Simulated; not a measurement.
# N8Zn4Ge4, PBEsol: a self-consistent calculation at fixed positions

Program: an electronic-structure code (development build), plane waves with its own PAW datasets. The cell is a slab in vacuum. It was generated, and needn't be a real material.

## Input

Lengths are in Å, energies in eV and positions fractional. Keys for the starting density, mixing and convergence are left out.

```yaml
crystal:
  lattice:
    - [5.565366, 0.0, 0.0]
    - [-0.083896, 6.229355, 0.0]
    - [0.0, 0.0, 20.4153126]
  atoms:
    - { symbol: "N", position: [0.072849, 0.100449, 0.41796755] }
    - { symbol: "N", position: [0.932589, 0.860936, 0.54521745] }
    - { symbol: "N", position: [0.430774, 0.586472, 0.54736969] }
    - { symbol: "N", position: [0.569852, 0.374477, 0.41635414] }
    - { symbol: Zn, position: [0.075741, 0.601591, 0.58047694] }
    - { symbol: Zn, position: [0.922394, 0.368781, 0.45419354] }
    - { symbol: Zn, position: [0.425317, 0.117961, 0.45225823] }
    - { symbol: Zn, position: [0.5784, 0.844311, 0.58075871] }
    - { symbol: Ge, position: [0.085448, 0.099627, 0.58364586] }
    - { symbol: Ge, position: [0.911132, 0.867357, 0.45302324] }
    - { symbol: Ge, position: [0.424432, 0.623998, 0.45013841] }
    - { symbol: Ge, position: [0.579801, 0.351884, 0.57898087] }
    - { symbol: "N", position: [0.088126, 0.630558, 0.42702501] }
    - { symbol: "N", position: [0.892312, 0.33763, 0.55212113] }
    - { symbol: "N", position: [0.418489, 0.119988, 0.55100255] }
    - { symbol: "N", position: [0.61171, 0.840475, 0.42641285] }
kpoints:
  mp_grid: { grid: [3, 3, 1], shift: [0.5, 0.5, 0.0] }
magnetization:
  spin_polarized: false
scf:
  occupations: { method: fermi_dirac, width: 0.0996 }
  lower_state_search: "off"
hamiltonian:
  pseudopotentials: { kind: paw }
  xc: pbesol
efield:
  axis: 3
  dipole_correction: true
basis:
  ecutwfc: 420
```

## Result

- Free energy: -33159.0865 eV per cell, -2072.4429 eV per atom (its zero depends on the PAW datasets)
- Energy extrapolated to zero smearing: -33158.9674 eV per cell
- Valence electrons: 144
- k-points at the start of the run: 5
- Spin: not polarised

Electrons near each atom are the smooth valence density's integral over a sphere (radii in Å: N 1.02, Zn 1.40, Ge 1.40). The spheres may overlap, only waves up to 11 Å⁻¹ are summed, and the values aren't ionic charges.

| Atom | Electrons |
|---|---|
| N 1 | 4.71 |
| N 2 | 4.97 |
| N 3 | 4.98 |
| N 4 | 4.69 |
| Zn 5 | 11.62 |
| Zn 6 | 11.87 |
| Zn 7 | 11.83 |
| Zn 8 | 11.63 |
| Ge 9 | 13.51 |
| Ge 10 | 14.46 |
| Ge 11 | 14.06 |
| Ge 12 | 14.16 |
| N 13 | 4.85 |
| N 14 | 4.95 |
| N 15 | 4.96 |
| N 16 | 5.06 |

Long-wave Fourier components of the smooth valence density, as its integral over the cell times exp(-iG·r), in electrons:

| h k l | d, Å | Re | Im |
|---|---|---|---|
| 0 0 1 | 20.415 | -130 | 6.37 |
| 0 0 2 | 10.208 | 93.8 | -9.23 |
| 0 0 3 | 6.805 | -44.6 | 6.64 |
| 0 1 0 | 6.229 | 0.01 | 0.82 |
| 0 1 1 | 5.958 | 2.92 | -0.77 |
| 0 1 -1 | 5.958 | -2.69 | -1.49 |
| 1 0 0 | 5.565 | -0.67 | 1.85 |
| 1 0 1 | 5.369 | 1.18 | -1.44 |
| 1 0 -1 | 5.369 | 0.19 | -2.30 |
| 0 1 2 | 5.317 | -5.40 | 1.41 |
| 0 1 -2 | 5.317 | 4.60 | 2.27 |
| 0 0 4 | 5.104 | -4.60 | 1.06 |
| 1 0 2 | 4.886 | -1.43 | 1.34 |
| 1 0 -2 | 4.886 | 0.10 | 2.43 |

This state isn't known to be the ground state.
